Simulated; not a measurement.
# Te6Cr2Ge2, PBE: a self-consistent calculation at fixed positions

Program: an electronic-structure code (development build), plane waves with its own PAW datasets. The cell matches entry 1543733 of the Crystallography Open Database, at 1.018 times its volume per atom.

## Input

Lengths are in Å, energies in eV and positions fractional. Keys for the starting density, mixing and convergence are left out.

```yaml
crystal:
  lattice:
    - [6.849388, 0.0, 0.0]
    - [-3.424694, 5.931747, 0.0]
    - [-3.424694, 1.977249, 6.855051]
  atoms:
    - { symbol: Te, position: [0.9112, 0.7188, 0.7446] }
    - { symbol: Te, position: [0.2812, 0.4478, 0.7446] }
    - { symbol: Te, position: [0.5522, 0.0888, 0.7446] }
    - { symbol: Te, position: [0.0888, 0.2812, 0.2554] }
    - { symbol: Te, position: [0.7188, 0.5522, 0.2554] }
    - { symbol: Te, position: [0.4478, 0.9112, 0.2554] }
    - { symbol: Cr, position: [0.3302, 0.6698, 0.9906] }
    - { symbol: Cr, position: [0.6698, 0.3302, 0.0094] }
    - { symbol: Ge, position: [0.059, 0.941, 0.177] }
    - { symbol: Ge, position: [0.941, 0.059, 0.823] }
kpoints:
  mp_grid: { grid: [3, 3, 3], shift: [0.0, 0.0, 0.0] }
magnetization:
  spin_polarized: false
scf:
  occupations: { method: fermi_dirac }
  lower_state_search: "off"
hamiltonian:
  pseudopotentials: { kind: paw }
  xc: pbe
basis:
  ecutwfc: 420
```

## Result

- Free energy: -57223.9177 eV per cell, -5722.3918 eV per atom (its zero depends on the PAW datasets)
- Energy extrapolated to zero smearing: -57223.6648 eV per cell
- Valence electrons: 152
- k-points at the start of the run: 6
- Spin: not polarised

Electrons near each atom are the smooth valence density's integral over a sphere (radii in Å: Te 1.40, Cr 1.40, Ge 1.40). The spheres may overlap, only waves up to 11 Å⁻¹ are summed, and the values aren't ionic charges.

| Atom | Electrons |
|---|---|
| Te 1 | 14.12 |
| Te 2 | 14.12 |
| Te 3 | 14.12 |
| Te 4 | 14.12 |
| Te 5 | 14.12 |
| Te 6 | 14.12 |
| Cr 7 | 13.06 |
| Cr 8 | 13.06 |
| Ge 9 | 13.10 |
| Ge 10 | 13.10 |

Long-wave Fourier components of the smooth valence density, as its integral over the cell times exp(-iG·r), in electrons:

| h k l | d, Å | Re | Im |
|---|---|---|---|
| 0 0 1 | 6.855 | 34.0 | 0.00 |
| 0 1 0 | 5.699 | 3.19 | 0.00 |
| 1 0 0 | 5.699 | 3.19 | 0.00 |
| 1 -1 -1 | 5.699 | 3.19 | 0.00 |
| 0 1 1 | 5.138 | 1.86 | 0.00 |
| 1 0 -1 | 5.138 | 1.86 | 0.00 |
| 1 -1 0 | 5.138 | 1.86 | 0.00 |
| 0 1 -1 | 3.885 | -4.12 | 0.00 |
| 1 0 1 | 3.885 | -4.12 | 0.00 |
| 1 -1 -2 | 3.885 | -4.12 | 0.00 |
| 0 0 2 | 3.428 | -54.6 | 0.00 |
| 1 1 0 | 3.425 | 10.7 | 0.00 |
| 1 -2 -1 | 3.425 | 10.7 | 0.00 |
| 2 -1 -1 | 3.425 | 10.7 | 0.00 |

This state isn't known to be the ground state.
